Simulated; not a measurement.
# Co8B2Nd2, PBE: a self-consistent calculation at fixed positions

Program: an electronic-structure code (development build), plane waves with its own PAW datasets. The cell is strained, with displaced atoms. It was generated, and needn't be a real material.

## Input

Lengths are in Å, energies in eV and positions fractional. Keys for the starting density, mixing and convergence are left out.

```yaml
crystal:
  lattice:
    - [2.592862, 4.463995, 0.051404]
    - [-2.592759, 4.463936, 0.015222]
    - [0.048704, 0.051779, 6.972178]
  atoms:
    - { symbol: Co, position: [0.367039, 0.335785, 0.002418] }
    - { symbol: Co, position: [0.690458, 0.663106, 0.997837] }
    - { symbol: B, position: [0.341665, 0.293474, 0.495885] }
    - { symbol: B, position: [0.671287, 0.662281, 0.519609] }
    - { symbol: Co, position: [0.512724, 0.50398, 0.266503] }
    - { symbol: Co, position: [0.468139, 0.006399, 0.272169] }
    - { symbol: Co, position: [0.011949, 0.478671, 0.298622] }
    - { symbol: Co, position: [0.992909, 0.492284, 0.714925] }
    - { symbol: Co, position: [0.494517, 0.003355, 0.715083] }
    - { symbol: Co, position: [0.517099, 0.453133, 0.711083] }
    - { symbol: Nd, position: [0.984331, 0.007178, 0.985029] }
    - { symbol: Nd, position: [0.994046, 0.998549, 0.514091] }
kpoints:
  mp_grid: { grid: [4, 4, 3], shift: [0.0, 0.0, 0.5] }
magnetization:
  spin_polarized: false
scf:
  occupations: { method: fermi_dirac }
  lower_state_search: "off"
hamiltonian:
  pseudopotentials: { kind: paw }
  xc: pbe
basis:
  ecutwfc: 420
```

## Result

- Free energy: -55982.0071 eV per cell, -4665.1673 eV per atom (its zero depends on the PAW datasets)
- Energy extrapolated to zero smearing: -55981.3235 eV per cell
- Valence electrons: 170
- k-points at the start of the run: 26
- Spin: not polarised

Electrons near each atom are the smooth valence density's integral over a sphere (radii in Å: Co 1.39, B 1.15, Nd 1.40). The spheres may overlap, only waves up to 11 Å⁻¹ are summed, and the values aren't ionic charges.

| Atom | Electrons |
|---|---|
| Co 1 | 16.75 |
| Co 2 | 16.69 |
| B 3 | 2.99 |
| B 4 | 2.92 |
| Co 5 | 16.80 |
| Co 6 | 16.90 |
| Co 7 | 16.91 |
| Co 8 | 17.01 |
| Co 9 | 17.08 |
| Co 10 | 17.00 |
| Nd 11 | 11.60 |
| Nd 12 | 11.63 |

Long-wave Fourier components of the smooth valence density, as its integral over the cell times exp(-iG·r), in electrons:

| h k l | d, Å | Re | Im |
|---|---|---|---|
| 0 0 1 | 6.971 | 7.25 | 2.14 |
| 0 1 0 | 4.484 | -26.3 | -8.17 |
| 1 0 0 | 4.484 | -27.3 | 3.08 |
| 1 1 0 | 4.464 | -26.0 | -0.51 |
| 1 0 1 | 3.805 | -15.1 | 5.47 |
| 1 1 1 | 3.785 | -7.97 | 3.58 |
| 0 1 -1 | 3.779 | -8.40 | -0.24 |
| 0 1 1 | 3.763 | -3.73 | 3.27 |
| 1 0 -1 | 3.738 | -5.19 | 1.15 |
| 1 1 -1 | 3.734 | 2.03 | 2.26 |
| 0 0 2 | 3.486 | -28.0 | -3.94 |
| 1 0 2 | 2.778 | 23.1 | 11.1 |
| 1 1 2 | 2.767 | 22.2 | 2.30 |
| 0 1 -2 | 2.758 | 19.4 | 5.29 |

This state isn't known to be the ground state.
